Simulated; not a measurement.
# Ge2Ga4Se4, a composed functional: a self-consistent calculation at fixed positions

Program: an electronic-structure code (development build), plane waves with its own PAW datasets. The cell is a known structure type with other elements put in, at an estimated volume. It was generated, and needn't be a real material.

## Input

Lengths are in Å, energies in eV and positions fractional. Keys for the starting density, mixing and convergence are left out.

```yaml
crystal:
  lattice:
    - [0.0, 6.846296, 0.0]
    - [6.846296, 0.0, 0.0]
    - [3.423148, 3.423148, -5.053869]
  atoms:
    - { symbol: Ge, position: [0.021, 0.021, 0.958] }
    - { symbol: Ge, position: [0.771, 0.271, 0.458] }
    - { symbol: Ga, position: [0.61, 0.41, 0.18] }
    - { symbol: Ga, position: [0.16, 0.46, 0.68] }
    - { symbol: Ga, position: [0.21, 0.41, 0.18] }
    - { symbol: Ga, position: [0.16, 0.86, 0.68] }
    - { symbol: Se, position: [0.95, 0.67, 0.66] }
    - { symbol: Se, position: [0.42, 0.64, 0.16] }
    - { symbol: Se, position: [0.39, 0.67, 0.66] }
    - { symbol: Se, position: [0.42, 0.2, 0.16] }
kpoints:
  mp_grid: { grid: [3, 3, 4], shift: [0.0, 0.0, 0.0] }
magnetization:
  spin_polarized: false
scf:
  occupations: { method: tetrahedron }
  lower_state_search: "off"
hamiltonian:
  pseudopotentials: { kind: paw }
  xc: { exchange: r2scan, correlation: pbesol }
basis:
  ecutwfc: 500
```

## Result

- Free energy: -45726.8794 eV per cell, -4572.6879 eV per atom (its zero depends on the PAW datasets)
- Valence electrons: 144
- k-points at the start of the run: 14
- Spin: not polarised

Electrons near each atom are the smooth valence density's integral over a sphere (radii in Å: Ge 1.40, Ga 1.40, Se 1.40). The spheres may overlap, only waves up to 11 Å⁻¹ are summed, and the values aren't ionic charges.

| Atom | Electrons |
|---|---|
| Ge 1 | 12.64 |
| Ge 2 | 12.64 |
| Ga 3 | 13.00 |
| Ga 4 | 13.00 |
| Ga 5 | 13.00 |
| Ga 6 | 13.00 |
| Se 7 | 15.75 |
| Se 8 | 15.75 |
| Se 9 | 15.75 |
| Se 10 | 15.75 |

Long-wave Fourier components of the smooth valence density, as its integral over the cell times exp(-iG·r), in electrons:

| h k l | d, Å | Re | Im |
|---|---|---|---|
| 0 1 0 | 5.668 | -30.8 | 2.18 |
| 0 1 1 | 5.668 | -30.8 | -2.19 |
| 1 0 0 | 5.668 | -2.18 | -30.8 |
| 1 0 1 | 5.668 | -2.19 | 30.8 |
| 1 1 0 | 3.496 | 30.0 | 13.1 |
| 1 1 2 | 3.496 | 30.0 | -13.1 |
| 1 -1 1 | 3.496 | 30.0 | -13.1 |
| 1 -1 -1 | 3.496 | 30.0 | 13.1 |
| 0 2 1 | 3.423 | 26.5 | 0.00 |
| 2 0 1 | 3.423 | 26.5 | 0.00 |
| 0 1 2 | 3.023 | 42.1 | 17.7 |
| 0 1 -1 | 3.023 | 42.1 | -17.7 |
| 1 0 2 | 3.023 | -17.7 | 42.1 |
| 1 0 -1 | 3.023 | -17.7 | -42.1 |

This state isn't known to be the ground state.
